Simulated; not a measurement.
# Os4Dy2, r2SCAN: a self-consistent calculation at fixed positions

Program: an electronic-structure code (development build), plane waves with its own PAW datasets. The cell is a known structure type with other elements put in, then strained and with its atoms displaced. It was generated, and needn't be a real material.

## Input

Lengths are in Å, energies in eV and positions fractional. Keys for the starting density, mixing and convergence are left out.

```yaml
crystal:
  lattice:
    - [0.105068, 3.707878, 3.652684]
    - [3.846456, 0.077214, 3.680539]
    - [3.76747, 3.656745, 0.1562]
  atoms:
    - { symbol: Os, position: [0.620497, 0.606716, 0.643261] }
    - { symbol: Os, position: [0.121401, 0.624788, 0.631651] }
    - { symbol: Os, position: [0.630597, 0.614893, 0.143006] }
    - { symbol: Os, position: [0.609384, 0.127652, 0.658104] }
    - { symbol: Dy, position: [0.990639, 0.973168, 0.010781] }
    - { symbol: Dy, position: [0.233474, 0.270371, 0.231172] }
kpoints:
  mp_grid: { grid: [4, 4, 5], shift: [0.0, 0.0, 0.0] }
magnetization:
  spin_polarized: false
scf:
  occupations: { method: fermi_dirac, width: 0.0321 }
  lower_state_search: standard
hamiltonian:
  pseudopotentials: { kind: paw }
  xc: r2scan
basis:
  ecutwfc: 500
```

## Result

- Free energy: -66817.5642 eV per cell, -11136.2607 eV per atom (its zero depends on the PAW datasets)
- Energy extrapolated to zero smearing: -66817.5292 eV per cell
- Valence electrons: 104
- k-points at the start of the run: 42
- Spin: not polarised

Electrons near each atom are the smooth valence density's integral over a sphere (radii in Å: Os 1.40, Dy 1.40). The spheres may overlap, only waves up to 11 Å⁻¹ are summed, and the values aren't ionic charges.

| Atom | Electrons |
|---|---|
| Os 1 | 15.28 |
| Os 2 | 15.32 |
| Os 3 | 15.37 |
| Os 4 | 15.31 |
| Dy 5 | 18.14 |
| Dy 6 | 18.19 |

Long-wave Fourier components of the smooth valence density, as its integral over the cell times exp(-iG·r), in electrons:

| h k l | d, Å | Re | Im |
|---|---|---|---|
| 1 1 1 | 4.357 | -5.23 | 3.32 |
| 0 1 0 | 4.234 | -5.16 | 2.37 |
| 1 0 0 | 4.196 | -0.30 | 1.72 |
| 0 0 1 | 4.114 | 2.72 | 2.29 |
| 0 1 1 | 3.751 | 2.49 | 1.30 |
| 1 0 1 | 3.642 | 0.04 | -3.36 |
| 1 1 0 | 3.583 | 0.34 | 3.63 |
| 1 2 1 | 2.658 | 22.3 | 3.01 |
| 1 1 2 | 2.620 | 21.9 | 2.64 |
| 1 -1 0 | 2.605 | 22.0 | -1.13 |
| 2 1 1 | 2.600 | 21.8 | 3.03 |
| 1 0 -1 | 2.529 | 21.3 | 3.45 |
| 0 1 -1 | 2.510 | 21.1 | -0.80 |
| 1 2 2 | 2.290 | 17.5 | -18.0 |

This state isn't known to be the ground state.
